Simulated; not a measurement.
# ReF6Rb2, a composed functional: a self-consistent calculation at fixed positions

Program: an electronic-structure code (development build), plane waves with its own PAW datasets. The cell is strained, with displaced atoms. It was generated, and needn't be a real material.

## Input

Lengths are in Å, energies in eV and positions fractional. Keys for the starting density, mixing and convergence are left out.

```yaml
crystal:
  lattice:
    - [3.223312, 5.386827, -0.043743]
    - [-2.988566, 5.251296, -0.007367]
    - [-0.028637, -0.023231, 4.528723]
  atoms:
    - { symbol: Re, position: [0.04584, 0.964962, 0.021277] }
    - { symbol: F, position: [0.339513, 0.831906, 0.208336] }
    - { symbol: F, position: [0.887467, 0.294973, 0.182731] }
    - { symbol: F, position: [0.811362, 0.859182, 0.212453] }
    - { symbol: F, position: [0.170826, 0.135707, 0.737945] }
    - { symbol: F, position: [0.193153, 0.653142, 0.800011] }
    - { symbol: F, position: [0.676947, 0.155145, 0.803478] }
    - { symbol: Rb, position: [0.327645, 0.324226, 0.274897] }
    - { symbol: Rb, position: [0.667621, 0.650817, 0.708518] }
kpoints:
  mp_grid: { grid: [4, 4, 4], shift: [0.5, 0.0, 0.5] }
magnetization:
  spin_polarized: false
scf:
  occupations: { method: fermi_dirac }
  lower_state_search: "off"
hamiltonian:
  pseudopotentials: { kind: paw }
  xc: { exchange: { pbe: 0.39, rpbe: 0.61 }, correlation: pbe }
basis:
  ecutwfc: 420
```

## Result

- Free energy: -22279.9570 eV per cell, -2475.5508 eV per atom (its zero depends on the PAW datasets)
- Energy extrapolated to zero smearing: -22279.7636 eV per cell
- Valence electrons: 75
- k-points at the start of the run: 32
- Spin: not polarised

Electrons near each atom are the smooth valence density's integral over a sphere (radii in Å: Re 1.40, F 0.96, Rb 1.40). The spheres may overlap, only waves up to 11 Å⁻¹ are summed, and the values aren't ionic charges.

| Atom | Electrons |
|---|---|
| Re 1 | 14.21 |
| F 2 | 6.81 |
| F 3 | 6.76 |
| F 4 | 6.69 |
| F 5 | 6.70 |
| F 6 | 6.75 |
| F 7 | 6.68 |
| Rb 8 | 7.48 |
| Rb 9 | 7.47 |

Long-wave Fourier components of the smooth valence density, as its integral over the cell times exp(-iG·r), in electrons:

| h k l | d, Å | Re | Im |
|---|---|---|---|
| 1 0 0 | 5.465 | 11.4 | -4.61 |
| 1 1 0 | 5.315 | 12.4 | -2.33 |
| 0 1 0 | 5.261 | 14.4 | 1.41 |
| 0 0 1 | 4.528 | 17.6 | -1.18 |
| 1 0 -1 | 3.514 | 10.4 | 1.20 |
| 1 1 -1 | 3.463 | 13.6 | -0.17 |
| 1 0 1 | 3.461 | 11.3 | -3.26 |
| 0 1 1 | 3.441 | 11.3 | -0.96 |
| 1 1 1 | 3.431 | 12.5 | 2.57 |
| 0 1 -1 | 3.423 | 9.69 | 4.75 |
| 2 1 0 | 3.137 | 4.85 | -6.51 |
| 1 -1 0 | 3.103 | 5.63 | 1.27 |
| 1 2 0 | 3.021 | 5.85 | 1.27 |
| 2 0 0 | 2.733 | -12.9 | -2.67 |

This state isn't known to be the ground state.
